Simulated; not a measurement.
# TmP, PBE +U with spin-orbit coupling: a self-consistent calculation at fixed positions

Program: an electronic-structure code (development build), plane waves with its own PAW datasets. The cell is a known structure type with other elements put in, at an estimated volume. It was generated, and needn't be a real material.

## Input

Lengths are in Å, energies in eV and positions fractional. Keys for the starting density, mixing and convergence are left out.

```yaml
crystal:
  lattice:
    - [0.0, 2.80546983, 2.80546983]
    - [2.80546983, 0.0, 2.80546983]
    - [2.80546983, 2.80546983, 0.0]
  atoms:
    - { symbol: Tm, position: [0.0, 0.0, 0.0] }
    - { symbol: P, position: [0.5, 0.5, 0.5] }
kpoints:
  mp_grid: { grid: [6, 6, 6], shift: [0.0, 0.0, 0.0] }
magnetization:
  noncollinear: true
  spin_orbit: true
scf:
  occupations: { method: fermi_dirac, width: 0.0133 }
hamiltonian:
  pseudopotentials: { kind: paw_fr }
  xc: pbe
  hubbard:
    projectors: all-electron-ortho-atomic
    sites: [{ species: Tm, l: f, u_eff: 6.67 }]
basis:
  ecutwfc: 420
```

## Result

- Free energy: -13683.6373 eV per cell, -6841.8187 eV per atom (its zero depends on the PAW datasets)
- Energy extrapolated to zero smearing: -13683.6368 eV per cell
- Valence electrons: 28
- k-points at the start of the run: 112 (the crystal's symmetry wasn't imposed)
- Spin: spinor wavefunctions, with every site's spin moment under 0.01 μB

Electrons near each atom are the smooth valence density's integral over a sphere (radii in Å: Tm 1.40, P 1.39). The spheres may overlap, only waves up to 11 Å⁻¹ are summed, and the values aren't ionic charges.

| Atom | Electrons |
|---|---|
| Tm 1 | 20.67 |
| P 2 | 4.65 |

Eigenvalues of the Hubbard occupation matrices (spin and orbital together):

- Tm 1 4f: 0.04 0.04 1.00 1.00 1.00 1.00 1.00 1.00 1.00 1.00 1.00 1.00 1.00 1.00

Long-wave Fourier components of the smooth valence density, as its integral over the cell times exp(-iG·r), in electrons:

| h k l | d, Å | Re | Im |
|---|---|---|---|
| 0 1 0 | 3.240 | 14.1 | 0.00 |
| 1 0 0 | 3.240 | 14.1 | 0.00 |
| 0 0 1 | 3.240 | 14.1 | 0.00 |
| 1 1 1 | 3.240 | 14.1 | 0.00 |
| 0 1 1 | 2.805 | 16.5 | 0.00 |
| 1 0 1 | 2.805 | 16.5 | 0.00 |
| 1 1 0 | 2.805 | 16.5 | 0.00 |
| 0 1 -1 | 1.984 | 11.6 | 0.00 |
| 1 0 -1 | 1.984 | 11.6 | 0.00 |
| 1 1 2 | 1.984 | 11.6 | 0.00 |
| 1 2 1 | 1.984 | 11.6 | 0.00 |
| 1 -1 0 | 1.984 | 11.6 | 0.00 |
| 2 1 1 | 1.984 | 11.6 | 0.00 |
| 0 1 2 | 1.692 | 9.62 | 0.00 |

A later search on this cell and these settings reached a state 435 meV per atom lower, so the state above isn't the ground state. An open f shell has many self-consistent states, and a run often ends in a higher one.
